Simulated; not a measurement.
# Gd16Si8, PBE +U: a self-consistent calculation at fixed positions

Program: an electronic-structure code (development build), plane waves with its own PAW datasets. The cell is a known structure type with other elements put in, at an estimated volume. It was generated, and needn't be a real material.

## Input

Lengths are in Å, energies in eV and positions fractional. Keys for the starting density, mixing and convergence are left out.

```yaml
crystal:
  lattice:
    - [7.563316, 0.0, 9.075786]
    - [0.0, 4.880713, 0.0]
    - [7.563316, 0.0, -9.075786]
  atoms:
    - { symbol: Gd, position: [0.3507, 0.25, 0.6681], spin: 7.0 }
    - { symbol: Gd, position: [0.8507, 0.25, 0.1681], spin: 7.0 }
    - { symbol: Gd, position: [0.3319, 0.75, 0.1493], spin: 7.0 }
    - { symbol: Gd, position: [0.8319, 0.75, 0.6493], spin: 7.0 }
    - { symbol: Gd, position: [0.1681, 0.25, 0.3507], spin: 7.0 }
    - { symbol: Gd, position: [0.6681, 0.25, 0.8507], spin: 7.0 }
    - { symbol: Gd, position: [0.1493, 0.75, 0.8319], spin: 7.0 }
    - { symbol: Gd, position: [0.6493, 0.75, 0.3319], spin: 7.0 }
    - { symbol: Si, position: [0.3285, 0.25, 0.9195] }
    - { symbol: Si, position: [0.8285, 0.25, 0.4195] }
    - { symbol: Si, position: [0.0805, 0.75, 0.1715] }
    - { symbol: Si, position: [0.5805, 0.75, 0.6715] }
    - { symbol: Si, position: [0.4195, 0.25, 0.3285] }
    - { symbol: Si, position: [0.9195, 0.25, 0.8285] }
    - { symbol: Si, position: [0.1715, 0.75, 0.5805] }
    - { symbol: Si, position: [0.6715, 0.75, 0.0805] }
    - { symbol: Gd, position: [0.1174, 0.25, 0.0384], spin: 7.0 }
    - { symbol: Gd, position: [0.6174, 0.25, 0.5384], spin: 7.0 }
    - { symbol: Gd, position: [0.4616, 0.75, 0.8826], spin: 7.0 }
    - { symbol: Gd, position: [0.9616, 0.75, 0.3826], spin: 7.0 }
    - { symbol: Gd, position: [0.0384, 0.25, 0.6174], spin: 7.0 }
    - { symbol: Gd, position: [0.5384, 0.25, 0.1174], spin: 7.0 }
    - { symbol: Gd, position: [0.3826, 0.75, 0.4616], spin: 7.0 }
    - { symbol: Gd, position: [0.8826, 0.75, 0.9616], spin: 7.0 }
kpoints:
  mp_grid: { grid: [2, 4, 2], shift: [0.5, 0.0, 0.5] }
magnetization:
  spin_polarized: true
scf:
  occupations: { method: fermi_dirac }
hamiltonian:
  pseudopotentials: { kind: paw }
  xc: pbe
  hubbard:
    sites: [{ species: Gd, l: f, u_eff: 2.12 }]
    projectors: all-electron-ortho-atomic
basis:
  ecutwfc: 420
```

## Result

- Free energy: -154412.9447 eV per cell, -6433.8727 eV per atom (its zero depends on the PAW datasets)
- Energy extrapolated to zero smearing: -154412.6916 eV per cell
- Valence electrons: 320
- k-points at the start of the run: 6
- Spin: collinear

Electrons near each atom are the smooth valence density's integral over a sphere (radii in Å: Gd 1.40, Si 1.40). The spheres may overlap, only waves up to 11 Å⁻¹ are summed, and the values aren't ionic charges. The spin moments are the program's own, from other spheres that don't overlap.

| Atom | Electrons | Spin moment, μB |
|---|---|---|
| Gd 1 | 15.64 | 7.36 |
| Gd 2 | 15.64 | 7.36 |
| Gd 3 | 15.64 | 7.36 |
| Gd 4 | 15.64 | 7.36 |
| Gd 5 | 15.64 | 7.36 |
| Gd 6 | 15.64 | 7.36 |
| Gd 7 | 15.64 | 7.36 |
| Gd 8 | 15.64 | 7.36 |
| Si 9 | 3.18 | -0.08 |
| Si 10 | 3.18 | -0.08 |
| Si 11 | 3.18 | -0.08 |
| Si 12 | 3.18 | -0.08 |
| Si 13 | 3.18 | -0.08 |
| Si 14 | 3.18 | -0.08 |
| Si 15 | 3.18 | -0.08 |
| Si 16 | 3.18 | -0.08 |
| Gd 17 | 15.73 | 7.33 |
| Gd 18 | 15.73 | 7.33 |
| Gd 19 | 15.73 | 7.33 |
| Gd 20 | 15.73 | 7.33 |
| Gd 21 | 15.73 | 7.33 |
| Gd 22 | 15.73 | 7.33 |
| Gd 23 | 15.73 | 7.33 |
| Gd 24 | 15.73 | 7.33 |

Long-wave Fourier components of the smooth valence density, as its integral over the cell times exp(-iG·r), in electrons:

| h k l | d, Å | Re | Im |
|---|---|---|---|
| 0 0 2 | 5.810 | 9.77 | 0.00 |
| 2 0 0 | 5.810 | 9.77 | 0.00 |
| 2 0 -2 | 4.538 | -4.12 | 0.00 |
| 1 1 -1 | 4.299 | 36.3 | 0.00 |
| 1 -1 -1 | 4.299 | -36.3 | 0.00 |
| 1 0 -3 | 3.891 | 64.3 | 0.00 |
| 3 0 -1 | 3.891 | -64.3 | 0.00 |
| 2 0 2 | 3.782 | 43.5 | 0.00 |
| 0 1 2 | 3.737 | -54.1 | 0.00 |
| 0 1 -2 | 3.737 | 54.1 | 0.00 |
| 2 1 0 | 3.737 | -54.1 | 0.00 |
| 2 -1 0 | 3.737 | 54.1 | 0.00 |
| 1 0 3 | 3.491 | 21.7 | 0.00 |
| 3 0 1 | 3.491 | -21.7 | 0.00 |

This state isn't known to be the ground state.
